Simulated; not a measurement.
# NaScO2, PBEsol: a self-consistent calculation at fixed positions

Program: an electronic-structure code (development build), plane waves with its own PAW datasets. The cell is strained, with displaced atoms. It was generated, and needn't be a real material.

## Input

Lengths are in Å, energies in eV and positions fractional. Keys for the starting density, mixing and convergence are left out.

```yaml
crystal:
  lattice:
    - [3.169912, 0.015163, -0.036364]
    - [-1.571824, 2.761827, -0.012034]
    - [-0.071046, -1.906035, 5.492798]
  atoms:
    - { symbol: Na, position: [0.489007, 0.024461, 0.507619] }
    - { symbol: Sc, position: [0.005626, 0.002217, 0.992216] }
    - { symbol: O, position: [0.282256, 0.529144, 0.78176] }
    - { symbol: O, position: [0.766657, 0.474913, 0.207465] }
kpoints:
  mp_grid: { grid: [7, 7, 4], shift: [0.5, 0.0, 0.5] }
magnetization:
  spin_polarized: false
scf:
  occupations: { method: fermi_dirac }
  lower_state_search: "off"
hamiltonian:
  pseudopotentials: { kind: paw }
  xc: pbesol
basis:
  ecutwfc: 420
```

## Result

- Free energy: -4715.3277 eV per cell, -1178.8319 eV per atom (its zero depends on the PAW datasets)
- Energy extrapolated to zero smearing: -4715.3277 eV per cell
- Valence electrons: 32
- k-points at the start of the run: 98
- Spin: not polarised

Electrons near each atom are the smooth valence density's integral over a sphere (radii in Å: Na 1.40, Sc 1.40, O 0.95). The spheres may overlap, only waves up to 11 Å⁻¹ are summed, and the values aren't ionic charges.

| Atom | Electrons |
|---|---|
| Na 1 | 8.49 |
| Sc 2 | 9.92 |
| O 3 | 5.68 |
| O 4 | 5.66 |

Long-wave Fourier components of the smooth valence density, as the integral over the cell of the density times exp(-iG·r), in electrons:

| h k l | d, Å | Re | Im |
|---|---|---|---|
| 0 0 1 | 5.471 | 3.53 | 0.89 |
| 0 1 -1 | 2.740 | -1.14 | 0.35 |
| 0 0 2 | 2.735 | 4.60 | -0.56 |
| 1 0 0 | 2.710 | -1.06 | -0.59 |
| 1 -1 0 | 2.706 | -1.52 | -1.38 |
| 1 0 -1 | 2.642 | 3.87 | 1.79 |
| 0 1 0 | 2.607 | 3.69 | -0.94 |
| 1 -1 1 | 2.592 | 3.65 | 2.11 |
| 0 1 -2 | 2.318 | 17.7 | -1.45 |
| 1 -1 -1 | 2.288 | 17.1 | 0.04 |
| 1 0 1 | 2.259 | 17.3 | -0.63 |
| 1 0 -2 | 2.146 | -3.71 | -0.91 |
| 1 -1 2 | 2.094 | -3.31 | -0.21 |
| 0 1 1 | 2.094 | -3.59 | 1.20 |

This state isn't known to be the ground state.
